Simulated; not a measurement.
# F4Si, a composed functional: a self-consistent calculation at fixed positions

Program: an electronic-structure code (development build), plane waves with its own PAW datasets. The cell is a known structure type with other elements put in, at an estimated volume. It was generated, and needn't be a real material.

## Input

Lengths are in Å, energies in eV and positions fractional. Keys for the starting density, mixing and convergence are left out.

```yaml
crystal:
  lattice:
    - [-2.687963, 2.687963, 2.687963]
    - [2.687963, -2.687963, 2.687963]
    - [2.687963, 2.687963, -2.687963]
  atoms:
    - { symbol: F, position: [0.3496, 0.3496, 0.3496] }
    - { symbol: F, position: [0.6504, 0.0, 0.0] }
    - { symbol: F, position: [0.0, 0.0, 0.6504] }
    - { symbol: F, position: [0.0, 0.6504, 0.0] }
    - { symbol: Si, position: [0.0, 0.0, 0.0] }
kpoints:
  mp_grid: { grid: [5, 5, 5], shift: [0.5, 0.5, 0.5] }
magnetization:
  spin_polarized: false
scf:
  occupations: { method: fermi_dirac, width: 0.0666 }
  lower_state_search: "off"
hamiltonian:
  pseudopotentials: { kind: paw }
  xc: { exchange: rpw86, correlation: vwn5 }
basis:
  ecutwfc: 420
```

## Result

- Free energy: -3965.6147 eV per cell, -793.1229 eV per atom (its zero depends on the PAW datasets)
- Energy extrapolated to zero smearing: -3965.6147 eV per cell
- Valence electrons: 32
- k-points at the start of the run: 10
- Spin: not polarised

Electrons near each atom are the smooth valence density's integral over a sphere (radii in Å: F 0.96, Si 1.40). The spheres may overlap, only waves up to 11 Å⁻¹ are summed, and the values aren't ionic charges.

| Atom | Electrons |
|---|---|
| F 1 | 6.78 |
| F 2 | 6.78 |
| F 3 | 6.78 |
| F 4 | 6.78 |
| Si 5 | 7.13 |

Long-wave Fourier components of the smooth valence density, as its integral over the cell times exp(-iG·r), in electrons:

| h k l | d, Å | Re | Im |
|---|---|---|---|
| 0 0 1 | 3.801 | 6.35 | 0.00 |
| 0 1 0 | 3.801 | 6.35 | 0.00 |
| 0 1 -1 | 3.801 | 6.35 | 0.00 |
| 1 0 0 | 3.801 | 6.35 | 0.00 |
| 1 0 -1 | 3.801 | 6.35 | 0.00 |
| 1 -1 0 | 3.801 | 6.35 | 0.00 |
| 1 1 -1 | 2.688 | -11.4 | 0.00 |
| 1 -1 1 | 2.688 | -11.4 | 0.00 |
| 1 -1 -1 | 2.688 | -11.4 | 0.00 |
| 0 1 1 | 2.195 | -1.90 | 11.4 |
| 0 1 -2 | 2.195 | -1.90 | 11.4 |
| 0 2 -1 | 2.195 | -1.90 | -11.4 |
| 1 0 1 | 2.195 | -1.90 | 11.4 |
| 1 0 -2 | 2.195 | -1.90 | 11.4 |

This state isn't known to be the ground state.
